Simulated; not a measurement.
# Nd2Sn4, r2SCAN: a self-consistent calculation at fixed positions

Program: an electronic-structure code (development build), plane waves with its own PAW datasets. The cell is a known structure type with other elements put in, at an estimated volume. It was generated, and needn't be a real material.

## Input

Lengths are in Å, energies in eV and positions fractional. Keys for the starting density, mixing and convergence are left out.

```yaml
crystal:
  lattice:
    - [4.40065752, 0.0, 0.0]
    - [2.20032827, -8.13189056, 0.0]
    - [0.0, 0.0, -4.32000409]
  atoms:
    - { symbol: Nd, position: [0.104, 0.792, 0.75] }
    - { symbol: Nd, position: [0.896, 0.208, 0.25] }
    - { symbol: Sn, position: [0.435, 0.13, 0.75] }
    - { symbol: Sn, position: [0.565, 0.87, 0.25] }
    - { symbol: Sn, position: [0.75, 0.5, 0.75] }
    - { symbol: Sn, position: [0.25, 0.5, 0.25] }
kpoints:
  mp_grid: { grid: [4, 3, 4], shift: [0.5, 0.0, 0.5] }
magnetization:
  spin_polarized: false
scf:
  occupations: { method: fermi_dirac }
  lower_state_search: standard
hamiltonian:
  pseudopotentials: { kind: paw }
  xc: r2scan
basis:
  ecutwfc: 500
```

## Result

- Free energy: -38843.0786 eV per cell, -6473.8464 eV per atom (its zero depends on the PAW datasets)
- Energy extrapolated to zero smearing: -38842.7398 eV per cell
- Valence electrons: 84
- k-points at the start of the run: 12
- Spin: not polarised

Electrons near each atom are the smooth valence density's integral over a sphere (radii in Å: Nd 1.40, Sn 1.40). The spheres may overlap, only waves up to 11 Å⁻¹ are summed, and the values aren't ionic charges.

| Atom | Electrons |
|---|---|
| Nd 1 | 11.58 |
| Nd 2 | 11.58 |
| Sn 3 | 12.36 |
| Sn 4 | 12.36 |
| Sn 5 | 12.31 |
| Sn 6 | 12.31 |

Long-wave Fourier components of the smooth valence density, as the integral over the cell of the density times exp(-iG·r), in electrons:

| h k l | d, Å | Re | Im |
|---|---|---|---|
| 0 1 0 | 8.132 | -1.62 | 0.00 |
| 1 0 0 | 4.248 | -4.47 | 0.00 |
| 1 1 0 | 4.248 | -4.47 | 0.00 |
| 0 2 0 | 4.066 | 3.48 | 0.00 |
| 0 1 1 | 3.815 | -1.94 | 0.00 |
| 0 1 -1 | 3.815 | 1.94 | 0.00 |
| 1 2 0 | 3.417 | -11.9 | 0.00 |
| 1 -1 0 | 3.417 | -11.9 | 0.00 |
| 1 0 1 | 3.029 | -2.00 | 0.00 |
| 1 0 -1 | 3.029 | 2.00 | 0.00 |
| 1 1 1 | 3.029 | 2.00 | 0.00 |
| 1 1 -1 | 3.029 | -2.00 | 0.00 |
| 0 2 1 | 2.961 | 9.81 | 0.00 |
| 0 2 -1 | 2.961 | -9.81 | 0.00 |

This state isn't known to be the ground state. Spin polarisation was switched off, and a magnetic state may lie much lower.
